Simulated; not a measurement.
# As2ScCu2, a composed functional: a self-consistent calculation at fixed positions

Program: an electronic-structure code (development build), plane waves with its own PAW datasets. The cell is a known structure type with other elements put in, then strained and with its atoms displaced. It was generated, and needn't be a real material.

## Input

Lengths are in Å, energies in eV and positions fractional. Keys for the starting density, mixing and convergence are left out.

```yaml
crystal:
  lattice:
    - [2.030998, 3.560565, 0.017585]
    - [-2.053512, 3.573563, 0.090142]
    - [-0.122283, 0.104821, 6.934425]
  atoms:
    - { symbol: As, position: [0.359009, 0.252661, 0.242348] }
    - { symbol: As, position: [0.627009, 0.708247, 0.723073] }
    - { symbol: Sc, position: [0.944301, 0.00903, 0.052109] }
    - { symbol: Cu, position: [0.331859, 0.371001, 0.610867] }
    - { symbol: Cu, position: [0.577575, 0.687174, 0.378445] }
kpoints:
  mp_grid: { grid: [5, 5, 3], shift: [0.5, 0.0, 0.0] }
magnetization:
  spin_polarized: false
scf:
  occupations: { method: fermi_dirac }
  lower_state_search: "off"
hamiltonian:
  pseudopotentials: { kind: paw }
  xc: { exchange: { rpw86: 0.59, rpbe: 0.41 }, correlation: vwn5 }
basis:
  ecutwfc: 420
```

## Result

- Free energy: -25355.6901 eV per cell, -5071.1380 eV per atom (its zero depends on the PAW datasets)
- Energy extrapolated to zero smearing: -25355.6513 eV per cell
- Valence electrons: 79
- k-points at the start of the run: 38
- Spin: not polarised

Electrons near each atom are the smooth valence density's integral over a sphere (radii in Å: As 1.40, Sc 1.40, Cu 1.40). The spheres may overlap, only waves up to 11 Å⁻¹ are summed, and the values aren't ionic charges.

| Atom | Electrons |
|---|---|
| As 1 | 14.47 |
| As 2 | 14.13 |
| Sc 3 | 9.48 |
| Cu 4 | 18.53 |
| Cu 5 | 18.71 |

Long-wave Fourier components of the smooth valence density, as its integral over the cell times exp(-iG·r), in electrons:

| h k l | d, Å | Re | Im |
|---|---|---|---|
| 0 0 1 | 6.929 | -19.3 | -4.17 |
| 1 1 0 | 3.566 | -13.4 | -0.89 |
| 0 1 0 | 3.552 | -12.7 | 2.24 |
| 1 0 0 | 3.535 | -29.6 | -4.49 |
| 0 0 2 | 3.464 | -12.5 | -8.87 |
| 0 1 1 | 3.221 | 14.6 | -11.7 |
| 1 1 1 | 3.210 | 7.66 | 2.34 |
| 1 0 -1 | 3.169 | 23.4 | 3.54 |
| 1 1 -1 | 3.132 | 13.9 | 4.54 |
| 1 0 1 | 3.129 | 20.2 | 7.22 |
| 0 1 -1 | 3.104 | 22.4 | 3.00 |
| 0 1 2 | 2.538 | -15.4 | 0.75 |
| 1 1 2 | 2.523 | 39.3 | 5.93 |
| 1 0 -2 | 2.494 | 28.7 | 6.31 |

This state isn't known to be the ground state.
